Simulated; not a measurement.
# PbScCl3, r2SCANh: a self-consistent calculation at fixed positions

Program: an electronic-structure code (development build), plane waves with its own PAW datasets. The cell is a known structure type with other elements put in, at an estimated volume. It was generated, and needn't be a real material.

## Input

Lengths are in Å, energies in eV and positions fractional. Keys for the starting density, mixing and convergence are left out.

```yaml
crystal:
  lattice:
    - [5.260623, 0.0, 0.0]
    - [0.0, 5.260623, 0.0]
    - [0.0, 0.0, 5.260623]
  atoms:
    - { symbol: Pb, position: [0.5, 0.5, 0.5] }
    - { symbol: Sc, position: [0.0, 0.0, 0.0] }
    - { symbol: Cl, position: [0.5, 0.5, 0.0] }
    - { symbol: Cl, position: [0.0, 0.5, 0.5] }
    - { symbol: Cl, position: [0.5, 0.0, 0.5] }
kpoints:
  mp_grid: { grid: [2, 2, 2], shift: [0, 0, 0] }
magnetization:
  spin_polarized: false
scf:
  occupations: { method: cold, width: 0.2403 }
hamiltonian:
  pseudopotentials: { kind: paw }
  xc: r2scanh
basis:
  ecutwfc: 500
```

## Result

The hybrid ran on the mesh above. Its free energy and density were then corrected to a 4×4×4 mesh, by adding the change that an r2SCAN run showed between the two meshes.

- Free energy: -17312.2369 eV per cell, -3462.4474 eV per atom (its zero depends on the PAW datasets)
- Valence electrons: 46
- k-points at the start of the run: 4
- Spin: not polarised

Electrons near each atom are the smooth valence density's integral over a sphere (radii in Å: Pb 1.40, Sc 1.40, Cl 1.28). The spheres may overlap, only waves up to 11 Å⁻¹ are summed, and the values aren't ionic charges.

| Atom | Electrons |
|---|---|
| Pb 1 | 12.05 |
| Sc 2 | 9.16 |
| Cl 3 | 6.28 |
| Cl 4 | 6.28 |
| Cl 5 | 6.28 |

Long-wave Fourier components of the smooth valence density, as its integral over the cell times exp(-iG·r), in electrons:

| h k l | d, Å | Re | Im |
|---|---|---|---|
| 0 0 1 | 5.261 | -7.98 | 0.00 |
| 0 1 0 | 5.261 | -7.98 | 0.00 |
| 1 0 0 | 5.261 | -7.98 | 0.00 |
| 0 1 1 | 3.720 | 11.7 | 0.00 |
| 0 1 -1 | 3.720 | 11.7 | 0.00 |
| 1 0 1 | 3.720 | 11.7 | 0.00 |
| 1 0 -1 | 3.720 | 11.7 | 0.00 |
| 1 1 0 | 3.720 | 11.7 | 0.00 |
| 1 -1 0 | 3.720 | 11.7 | 0.00 |
| 1 1 1 | 3.037 | 9.49 | 0.00 |
| 1 1 -1 | 3.037 | 9.49 | 0.00 |
| 1 -1 1 | 3.037 | 9.49 | 0.00 |
| 1 -1 -1 | 3.037 | 9.49 | 0.00 |
| 0 0 2 | 2.630 | 20.9 | 0.00 |

This state isn't known to be the ground state.
